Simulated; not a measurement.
# Sr2SnEuH2Ga2, a composed functional: a self-consistent calculation at fixed positions

Program: an electronic-structure code (development build), plane waves with its own PAW datasets. The cell is a crystal's, with a point defect. It was generated, and needn't be a real material.

## Input

Lengths are in Å, energies in eV and positions fractional. Keys for the starting density, mixing and convergence are left out.

```yaml
crystal:
  lattice:
    - [6.866683, 3.925062, -0.040921]
    - [-2.316645, 3.973127, 0.009008]
    - [-0.028909, -0.004646, 5.320502]
  atoms:
    - { symbol: Sr, position: [0.998115, 0.001079, 0.00346] }
    - { symbol: Sr, position: [0.499507, 0.49419, 0.004297] }
    - { symbol: Sn, position: [0.169003, 0.502486, 0.449505] }
    - { symbol: Eu, position: [0.662956, 0.001751, 0.448745] }
    - { symbol: H, position: [0.330585, 0.998205, 0.940738] }
    - { symbol: H, position: [0.830617, 0.49309, 0.937747] }
    - { symbol: Ga, position: [0.331858, 0.002049, 0.605332] }
    - { symbol: Ga, position: [0.833958, 0.492894, 0.598061] }
kpoints:
  mp_grid: { grid: [3, 4, 4], shift: [0.5, 0.0, 0.0] }
magnetization:
  spin_polarized: false
scf:
  occupations: { method: cold, width: 0.0116 }
  lower_state_search: "off"
hamiltonian:
  pseudopotentials: { kind: paw }
  xc: { exchange: { rpbe: 0.88, slater: 0.12 }, correlation: pbe }
basis:
  ecutwfc: 420
```

## Result

- Free energy: -29391.1585 eV per cell, -3673.8948 eV per atom (its zero depends on the PAW datasets)
- Energy extrapolated to zero smearing: -29391.1585 eV per cell
- Valence electrons: 79
- k-points at the start of the run: 26
- Spin: not polarised

Electrons near each atom are the smooth valence density's integral over a sphere (radii in Å: Sr 1.40, Sn 1.40, Eu 1.40, H 0.66, Ga 1.40). The spheres may overlap, only waves up to 11 Å⁻¹ are summed, and the values aren't ionic charges.

| Atom | Electrons |
|---|---|
| Sr 1 | 7.98 |
| Sr 2 | 8.00 |
| Sn 3 | 12.26 |
| Eu 4 | 14.91 |
| H 5 | 0.63 |
| H 6 | 0.62 |
| Ga 7 | 12.11 |
| Ga 8 | 12.15 |

Long-wave Fourier components of the smooth valence density, as its integral over the cell times exp(-iG·r), in electrons:

| h k l | d, Å | Re | Im |
|---|---|---|---|
| 1 0 0 | 7.909 | -1.59 | 1.92 |
| 0 0 1 | 5.320 | -25.9 | 6.09 |
| 0 1 0 | 4.599 | 1.96 | -0.94 |
| 1 0 -1 | 4.436 | 0.35 | -1.96 |
| 1 0 1 | 4.394 | 1.88 | -1.33 |
| 1 -1 0 | 3.991 | -10.7 | -0.64 |
| 1 1 0 | 3.961 | -9.54 | -0.40 |
| 2 0 0 | 3.954 | -10.0 | 0.48 |
| 0 1 1 | 3.486 | -0.96 | 0.12 |
| 0 1 -1 | 3.473 | -1.66 | 0.26 |
| 1 -1 -1 | 3.205 | 11.0 | -0.38 |
| 2 0 -1 | 3.189 | 40.6 | 6.93 |
| 1 1 -1 | 3.180 | 9.84 | -0.26 |
| 1 -1 1 | 3.179 | 41.0 | -6.58 |

This state isn't known to be the ground state.
